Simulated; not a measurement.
# I16Au4Li4, r2SCAN: a self-consistent calculation at fixed positions

Program: an electronic-structure code (development build), plane waves with its own PAW datasets. The cell is a crystal's, with a point defect. It was generated, and needn't be a real material. It carries a charge of +2 e.

## Input

Lengths are in Å, energies in eV and positions fractional. Keys for the starting density, mixing and convergence are left out.

```yaml
crystal:
  lattice:
    - [11.26973, 4.309776, 6.084288]
    - [0.001931, 8.570305, 0.031659]
    - [-3.648468, 0.02126, 6.037871]
  atoms:
    - { symbol: I, position: [0.133214, 0.407361, 0.317528] }
    - { symbol: I, position: [0.118621, 0.918239, 0.332046] }
    - { symbol: I, position: [0.37807, 0.069323, 0.18469] }
    - { symbol: I, position: [0.380448, 0.557795, 0.191909] }
    - { symbol: I, position: [0.87725, 0.075159, 0.667689] }
    - { symbol: I, position: [0.880773, 0.565053, 0.694294] }
    - { symbol: I, position: [0.634944, 0.446935, 0.800782] }
    - { symbol: I, position: [0.62116, 0.935681, 0.767704] }
    - { symbol: I, position: [0.002972, 0.968719, 0.988234] }
    - { symbol: Au, position: [0.989489, 0.506273, 0.997812] }
    - { symbol: Au, position: [0.503517, 0.986071, 0.511279] }
    - { symbol: Au, position: [0.509201, 0.490626, 0.529523] }
    - { symbol: I, position: [0.146191, 0.08924, 0.848039] }
    - { symbol: I, position: [0.138799, 0.61927, 0.842069] }
    - { symbol: I, position: [0.35218, 0.252283, 0.665793] }
    - { symbol: Au, position: [0.361842, 0.717042, 0.67068] }
    - { symbol: I, position: [0.855266, 0.412859, 0.169301] }
    - { symbol: I, position: [0.876576, 0.907689, 0.154335] }
    - { symbol: I, position: [0.643955, 0.268506, 0.30655] }
    - { symbol: I, position: [0.629686, 0.776944, 0.331298] }
    - { symbol: Li, position: [0.993659, 0.22055, 0.520707] }
    - { symbol: Li, position: [0.996507, 0.755738, 0.537457] }
    - { symbol: Li, position: [0.509335, 0.230201, 6.3e-05] }
    - { symbol: Li, position: [0.486064, 0.747572, 0.035744] }
kpoints:
  mp_grid: { grid: [2, 3, 3], shift: [0.5, 0.0, 0.0] }
magnetization:
  spin_polarized: false
scf:
  occupations: { method: fermi_dirac, width: 0.0559 }
  lower_state_search: "off"
hamiltonian:
  pseudopotentials: { kind: paw }
  xc: r2scan
total_charge: 2
basis:
  ecutwfc: 500
```

## Result

- Free energy: -173939.2270 eV per cell, -7247.4678 eV per atom (its zero depends on the PAW datasets)
- Energy extrapolated to zero smearing: -173939.1540 eV per cell
- Valence electrons: 358
- k-points at the start of the run: 9
- Spin: not polarised

Electrons near each atom are the smooth valence density's integral over a sphere (radii in Å: I 1.40, Au 1.40, Li 1.40). The spheres may overlap, only waves up to 11 Å⁻¹ are summed, and the values aren't ionic charges.

| Atom | Electrons |
|---|---|
| I 1 | 14.97 |
| I 2 | 15.07 |
| I 3 | 15.05 |
| I 4 | 15.01 |
| I 5 | 15.12 |
| I 6 | 15.12 |
| I 7 | 15.12 |
| I 8 | 15.28 |
| I 9 | 15.34 |
| Au 10 | 17.89 |
| Au 11 | 18.13 |
| Au 12 | 17.90 |
| I 13 | 15.10 |
| I 14 | 15.02 |
| I 15 | 14.99 |
| Au 16 | 17.65 |
| I 17 | 15.06 |
| I 18 | 15.33 |
| I 19 | 15.02 |
| I 20 | 15.13 |
| Li 21 | 2.53 |
| Li 22 | 2.50 |
| Li 23 | 2.40 |
| Li 24 | 2.46 |

Long-wave Fourier components of the smooth valence density, as the integral over the cell of the density times exp(-iG·r), in electrons:

| h k l | d, Å | Re | Im |
|---|---|---|---|
| 1 0 0 | 12.783 | -2.70 | -0.79 |
| 1 1 0 | 8.136 | 4.54 | -0.07 |
| 0 1 0 | 8.116 | -3.91 | 6.66 |
| 0 0 1 | 7.046 | -6.00 | 7.94 |
| 2 0 0 | 6.391 | 55.2 | 1.40 |
| 1 0 -1 | 6.304 | 60.1 | 0.20 |
| 2 1 0 | 6.056 | 6.14 | 4.71 |
| 1 0 1 | 6.045 | 64.2 | -3.28 |
| 1 -1 0 | 6.030 | -0.53 | -4.27 |
| 0 1 1 | 5.378 | -12.2 | -1.26 |
| 1 1 -1 | 5.352 | -2.79 | -0.90 |
| 1 1 1 | 5.301 | -0.77 | 5.54 |
| 0 1 -1 | 5.264 | 2.16 | 4.77 |
| 2 0 -1 | 4.855 | -1.30 | 5.01 |

This state isn't known to be the ground state.
